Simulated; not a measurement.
# BiCdCl3, PBE: a self-consistent calculation at fixed positions

Program: an electronic-structure code (development build), plane waves with its own PAW datasets. The cell is a crystal's, with a point defect. It was generated, and needn't be a real material.

## Input

Lengths are in Å, energies in eV and positions fractional. Keys for the starting density, mixing and convergence are left out.

```yaml
crystal:
  lattice:
    - [4.961468, 0.034047, -0.002085]
    - [0.034047, 4.999085, 0.031319]
    - [-0.002085, 0.031319, 4.963681]
  atoms:
    - { symbol: Bi, position: [0.004778, 0.989839, 0.011309] }
    - { symbol: Cd, position: [0.508808, 0.510927, 0.511167] }
    - { symbol: Cl, position: [0.006041, 0.501448, 0.476013] }
    - { symbol: Cl, position: [0.49917, 0.99353, 0.492178] }
    - { symbol: Cl, position: [0.505621, 0.51812, 0.9892] }
kpoints:
  mp_grid: { grid: [4, 4, 4], shift: [0.5, 0.0, 0.5] }
magnetization:
  spin_polarized: false
scf:
  occupations: { method: fermi_dirac }
  lower_state_search: "off"
hamiltonian:
  pseudopotentials: { kind: paw }
  xc: pbe
basis:
  ecutwfc: 420
```

## Result

- Free energy: -23891.1568 eV per cell, -4778.2314 eV per atom (its zero depends on the PAW datasets)
- Energy extrapolated to zero smearing: -23891.1055 eV per cell
- Valence electrons: 56
- k-points at the start of the run: 32
- Spin: not polarised

Electrons near each atom are the smooth valence density's integral over a sphere (radii in Å: Bi 1.40, Cd 1.40, Cl 1.28). The spheres may overlap, only waves up to 11 Å⁻¹ are summed, and the values aren't ionic charges.

| Atom | Electrons |
|---|---|
| Bi 1 | 12.54 |
| Cd 2 | 18.87 |
| Cl 3 | 6.25 |
| Cl 4 | 6.25 |
| Cl 5 | 6.26 |

Long-wave Fourier components of the smooth valence density, as its integral over the cell times exp(-iG·r), in electrons:

| h k l | d, Å | Re | Im |
|---|---|---|---|
| 0 1 0 | 4.998 | -10.9 | 2.78 |
| 0 0 1 | 4.963 | -10.9 | -0.33 |
| 1 0 0 | 4.961 | -10.9 | 0.55 |
| 1 1 0 | 3.546 | 19.4 | -2.16 |
| 0 1 1 | 3.544 | 19.4 | -1.72 |
| 1 0 -1 | 3.510 | 19.6 | 1.64 |
| 1 0 1 | 3.507 | 19.3 | -3.15 |
| 0 1 -1 | 3.500 | 19.4 | 1.37 |
| 1 -1 0 | 3.497 | 19.4 | -0.04 |
| 1 1 1 | 2.896 | 4.60 | 2.66 |
| 1 1 -1 | 2.874 | 4.12 | 0.12 |
| 1 -1 -1 | 2.872 | 4.25 | -2.11 |
| 1 -1 1 | 2.846 | 4.01 | 0.44 |
| 0 2 0 | 2.499 | 25.4 | -1.21 |

This state isn't known to be the ground state.
